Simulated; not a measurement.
# Se8W6, r2SCAN: a self-consistent calculation at fixed positions

Program: an electronic-structure code (development build), plane waves with its own PAW datasets. The cell is a known structure type with other elements put in, then strained and with its atoms displaced. It was generated, and needn't be a real material.

## Input

Lengths are in Å, energies in eV and positions fractional. Keys for the starting density, mixing and convergence are left out.

```yaml
crystal:
  lattice:
    - [-4.096284, 4.298663, 4.189875]
    - [4.106502, -4.17955, 4.08098]
    - [4.070054, 4.15332, -4.070762]
  atoms:
    - { symbol: Se, position: [0.130136, 0.133593, 0.145465] }
    - { symbol: Se, position: [0.829578, 0.526453, 0.997651] }
    - { symbol: Se, position: [0.456701, 0.932523, 0.324087] }
    - { symbol: Se, position: [0.969189, 0.827161, 0.480174] }
    - { symbol: Se, position: [0.31123, 0.506267, 0.007313] }
    - { symbol: Se, position: [0.626776, 0.607867, 0.605446] }
    - { symbol: Se, position: [0.052975, 0.418679, 0.493751] }
    - { symbol: Se, position: [0.468659, 0.966252, 0.82047] }
    - { symbol: W, position: [0.203945, 0.625381, 0.35851] }
    - { symbol: W, position: [0.306691, 0.266042, 0.620372] }
    - { symbol: W, position: [0.746972, 0.877908, 0.139333] }
    - { symbol: W, position: [0.073827, 0.689578, 0.822501] }
    - { symbol: W, position: [0.660793, 0.424423, 0.293176] }
    - { symbol: W, position: [0.887238, 0.111277, 0.752059] }
kpoints:
  mp_grid: { grid: [3, 3, 3], shift: [0.0, 0.0, 0.5] }
magnetization:
  spin_polarized: false
scf:
  occupations: { method: methfessel_paxton, width: 0.1356 }
  lower_state_search: "off"
hamiltonian:
  pseudopotentials: { kind: paw }
  xc: r2scan
basis:
  ecutwfc: 500
```

## Result

- Free energy: -106191.9882 eV per cell, -7585.1420 eV per atom (its zero depends on the PAW datasets)
- Energy extrapolated to zero smearing: -106191.9891 eV per cell
- Valence electrons: 212
- k-points at the start of the run: 14
- Spin: not polarised

Electrons near each atom are the smooth valence density's integral over a sphere (radii in Å: Se 1.40, W 1.40). The spheres may overlap, only waves up to 11 Å⁻¹ are summed, and the values aren't ionic charges.

| Atom | Electrons |
|---|---|
| Se 1 | 15.05 |
| Se 2 | 15.14 |
| Se 3 | 15.10 |
| Se 4 | 15.33 |
| Se 5 | 15.16 |
| Se 6 | 15.30 |
| Se 7 | 15.75 |
| Se 8 | 14.97 |
| W 9 | 12.57 |
| W 10 | 12.10 |
| W 11 | 12.04 |
| W 12 | 12.24 |
| W 13 | 12.32 |
| W 14 | 12.01 |

Long-wave Fourier components of the smooth valence density, as its integral over the cell times exp(-iG·r), in electrons:

| h k l | d, Å | Re | Im |
|---|---|---|---|
| 1 0 0 | 5.996 | 13.2 | -7.72 |
| 1 -1 0 | 5.894 | 2.74 | 3.75 |
| 0 0 1 | 5.857 | -8.96 | -4.24 |
| 0 1 -1 | 5.827 | 1.55 | -3.84 |
| 0 1 0 | 5.822 | -15.4 | 18.5 |
| 1 0 -1 | 5.806 | -3.05 | 2.14 |
| 1 -1 1 | 4.225 | -1.75 | 2.90 |
| 1 1 -1 | 4.134 | 8.72 | -0.61 |
| 1 -1 -1 | 4.088 | -2.06 | 5.37 |
| 2 -1 0 | 3.457 | 30.7 | 8.26 |
| 1 0 1 | 3.445 | -7.49 | 2.48 |
| 2 0 -1 | 3.414 | -10.8 | 3.57 |
| 1 1 0 | 3.413 | -23.6 | -4.10 |
| 1 -2 1 | 3.394 | 11.3 | -9.06 |

This state isn't known to be the ground state.
